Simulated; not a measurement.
# Ge3Pd3Gd3, r2SCAN: a self-consistent calculation at fixed positions

Program: an electronic-structure code (development build), plane waves with its own PAW datasets. The cell is a known structure type with other elements put in, then strained and with its atoms displaced. It was generated, and needn't be a real material.

## Input

Lengths are in Å, energies in eV and positions fractional. Keys for the starting density, mixing and convergence are left out.

```yaml
crystal:
  lattice:
    - [3.659596, 6.332325, -0.145182]
    - [-3.667695, 6.337001, -0.011446]
    - [-0.065559, -0.04433, 3.513807]
  atoms:
    - { symbol: Ge, position: [0.246011, 0.7505, 0.971733] }
    - { symbol: Ge, position: [0.74913, 0.005057, 0.006284] }
    - { symbol: Ge, position: [0.99516, 0.235719, 0.001821] }
    - { symbol: Pd, position: [0.006914, 0.9922, 0.466877] }
    - { symbol: Pd, position: [0.349848, 0.324801, 0.013661] }
    - { symbol: Pd, position: [0.672995, 0.659471, 0.987532] }
    - { symbol: Gd, position: [0.585767, 0.402019, 0.505208] }
    - { symbol: Gd, position: [0.414209, 0.003887, 0.494986] }
    - { symbol: Gd, position: [0.00924, 0.585368, 0.456445] }
kpoints:
  mp_grid: { grid: [3, 3, 5], shift: [0.5, 0.0, 0.0] }
magnetization:
  spin_polarized: false
scf:
  occupations: { method: fermi_dirac }
  lower_state_search: standard
hamiltonian:
  pseudopotentials: { kind: paw }
  xc: r2scan
basis:
  ecutwfc: 500
```

## Result

- Free energy: -61887.1624 eV per cell, -6876.3514 eV per atom (its zero depends on the PAW datasets)
- Energy extrapolated to zero smearing: -61886.9405 eV per cell
- Valence electrons: 150
- k-points at the start of the run: 23
- Spin: not polarised

Electrons near each atom are the smooth valence density's integral over a sphere (radii in Å: Ge 1.40, Pd 1.40, Gd 1.40). The spheres may overlap, only waves up to 11 Å⁻¹ are summed, and the values aren't ionic charges.

| Atom | Electrons |
|---|---|
| Ge 1 | 13.15 |
| Ge 2 | 13.17 |
| Ge 3 | 13.14 |
| Pd 4 | 17.78 |
| Pd 5 | 17.62 |
| Pd 6 | 17.47 |
| Gd 7 | 16.09 |
| Gd 8 | 16.04 |
| Gd 9 | 16.03 |

Long-wave Fourier components of the smooth valence density, as its integral over the cell times exp(-iG·r), in electrons:

| h k l | d, Å | Re | Im |
|---|---|---|---|
| 0 1 0 | 6.346 | 3.41 | -1.76 |
| 1 0 0 | 6.335 | 0.84 | 0.02 |
| 1 1 0 | 6.333 | 4.37 | 3.05 |
| 1 -1 0 | 3.662 | 13.0 | -6.70 |
| 1 2 0 | 3.661 | 14.9 | -3.99 |
| 2 1 0 | 3.655 | 16.6 | -0.63 |
| 0 0 1 | 3.511 | 9.57 | -4.68 |
| 0 2 0 | 3.173 | 9.82 | -2.23 |
| 2 0 0 | 3.167 | 12.7 | -0.82 |
| 2 2 0 | 3.167 | 9.74 | 0.24 |
| 1 0 -1 | 3.131 | -5.99 | 7.87 |
| 1 1 -1 | 3.104 | -8.18 | -3.23 |
| 0 1 1 | 3.098 | -7.65 | -1.41 |
| 0 1 -1 | 3.047 | -4.03 | 0.63 |

This state isn't known to be the ground state.
